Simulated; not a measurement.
# ClTl, PBE: a self-consistent calculation at fixed positions

Program: an electronic-structure code (development build), plane waves with its own PAW datasets. The cell is a known structure type with other elements put in, at an estimated volume. It was generated, and needn't be a real material.

## Input

Lengths are in Å, energies in eV and positions fractional. Keys for the starting density, mixing and convergence are left out.

```yaml
crystal:
  lattice:
    - [3.761812, 0.0, 0.0]
    - [0.0, 3.761812, 0.0]
    - [0.0, 0.0, 3.761812]
  atoms:
    - { symbol: Cl, position: [0.0, 0.0, 0.0] }
    - { symbol: Tl, position: [0.5, 0.5, 0.5] }
kpoints:
  mp_grid: { grid: [5, 5, 5], shift: [0.0, 0.0, 0.0] }
magnetization:
  spin_polarized: false
scf:
  occupations: { method: fermi_dirac }
  lower_state_search: "off"
hamiltonian:
  pseudopotentials: { kind: paw }
  xc: pbe
basis:
  ecutwfc: 420
```

## Result

- Free energy: -12525.5571 eV per cell, -6262.7785 eV per atom (its zero depends on the PAW datasets)
- Energy extrapolated to zero smearing: -12525.5571 eV per cell
- Valence electrons: 20
- k-points at the start of the run: 10
- Spin: not polarised

Electrons near each atom are the smooth valence density's integral over a sphere (radii in Å: Cl 1.28, Tl 1.40). The spheres may overlap, only waves up to 11 Å⁻¹ are summed, and the values aren't ionic charges.

| Atom | Electrons |
|---|---|
| Cl 1 | 6.17 |
| Tl 2 | 11.13 |

Long-wave Fourier components of the smooth valence density, as its integral over the cell times exp(-iG·r), in electrons:

| h k l | d, Å | Re | Im |
|---|---|---|---|
| 0 0 1 | 3.762 | -3.84 | 0.00 |
| 0 1 0 | 3.762 | -3.84 | 0.00 |
| 1 0 0 | 3.762 | -3.84 | 0.00 |
| 0 1 1 | 2.660 | 8.93 | 0.00 |
| 0 1 -1 | 2.660 | 8.93 | 0.00 |
| 1 0 1 | 2.660 | 8.93 | 0.00 |
| 1 0 -1 | 2.660 | 8.93 | 0.00 |
| 1 1 0 | 2.660 | 8.93 | 0.00 |
| 1 -1 0 | 2.660 | 8.93 | 0.00 |
| 1 1 1 | 2.172 | -2.72 | 0.00 |
| 1 1 -1 | 2.172 | -2.72 | 0.00 |
| 1 -1 1 | 2.172 | -2.72 | 0.00 |
| 1 -1 -1 | 2.172 | -2.72 | 0.00 |
| 0 0 2 | 1.881 | 4.45 | 0.00 |

This state isn't known to be the ground state.
